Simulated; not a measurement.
# Ce2Te4, PBE with spin-orbit coupling: a self-consistent calculation at fixed positions

Program: an electronic-structure code (development build), plane waves with its own PAW datasets. The cell is a known structure type with other elements put in, at an estimated volume. It was generated, and needn't be a real material.

## Input

Lengths are in Å, energies in eV and positions fractional. Keys for the starting density, mixing and convergence are left out.

```yaml
crystal:
  lattice:
    - [4.45492912, 0.0, 0.0]
    - [0.0, 4.45492912, 0.0]
    - [0.0, 0.0, 9.11175927]
  atoms:
    - { symbol: Ce, position: [0.0, 0.5, 0.263], spin: 1, spin_axis: [0.0, 0.0, 1.0] }
    - { symbol: Ce, position: [0.5, 0.0, 0.737], spin: 1, spin_axis: [0.0, 0.0, 1.0] }
    - { symbol: Te, position: [0.0, 0.5, 0.637] }
    - { symbol: Te, position: [0.5, 0.0, 0.363] }
    - { symbol: Te, position: [0.0, 0.0, 0.0] }
    - { symbol: Te, position: [0.5, 0.5, 0.0] }
kpoints:
  mp_grid: { grid: [4, 4, 2], shift: [0.5, 0.5, 0.0] }
magnetization:
  noncollinear: true
  spin_orbit: true
scf:
  occupations: { method: fermi_dirac }
hamiltonian:
  pseudopotentials: { kind: paw_fr }
  xc: pbe
basis:
  ecutwfc: 420
```

## Result

- Free energy: -41101.2147 eV per cell, -6850.2024 eV per atom (its zero depends on the PAW datasets)
- Energy extrapolated to zero smearing: -41101.0265 eV per cell
- Valence electrons: 88
- k-points at the start of the run: 6
- Spin: spinor wavefunctions
- Total spin moment of the cell: about (0.0, 0.0, 1.2) μB

Electrons near each atom are the smooth valence density's integral over a sphere (radii in Å: Ce 1.40, Te 1.40). The spheres may overlap, only waves up to 11 Å⁻¹ are summed, and the values aren't ionic charges. The spin moments are the program's own, under a smooth weight round each atom that overlaps its neighbours', so an atom can show some of a neighbour's spin and they needn't add up to the total.

| Atom | Electrons | Spin moment (x, y, z), μB |
|---|---|---|
| Ce 1 | 9.29 | 0.00, 0.00, 0.54 |
| Ce 2 | 9.29 | 0.00, 0.00, 0.54 |
| Te 3 | 14.19 | 0.00, 0.00, -0.01 |
| Te 4 | 14.19 | 0.00, 0.00, -0.01 |
| Te 5 | 14.15 | 0.00, 0.00, -0.01 |
| Te 6 | 14.15 | 0.00, 0.00, -0.01 |

Long-wave Fourier components of the smooth valence density, as its integral over the cell times exp(-iG·r), in electrons:

| h k l | d, Å | Re | Im |
|---|---|---|---|
| 0 0 1 | 9.112 | 8.62 | 0.00 |
| 0 0 2 | 4.556 | 6.05 | 0.00 |
| 0 1 1 | 4.002 | 0.00 | -4.29 |
| 0 1 -1 | 4.002 | 0.00 | 4.29 |
| 1 0 1 | 4.002 | 0.00 | 4.29 |
| 1 0 -1 | 4.002 | 0.00 | -4.29 |
| 0 1 2 | 3.185 | 0.00 | 18.1 |
| 0 1 -2 | 3.185 | 0.00 | -18.1 |
| 1 0 2 | 3.185 | 0.00 | -18.1 |
| 1 0 -2 | 3.185 | 0.00 | 18.1 |
| 1 1 0 | 3.150 | -9.92 | 0.00 |
| 1 -1 0 | 3.150 | -9.92 | 0.00 |
| 0 0 3 | 3.037 | 37.1 | 0.00 |
| 1 1 1 | 2.977 | 31.6 | 0.00 |

This state isn't known to be the ground state. An open f shell has many self-consistent states, and a run often ends in a higher one.
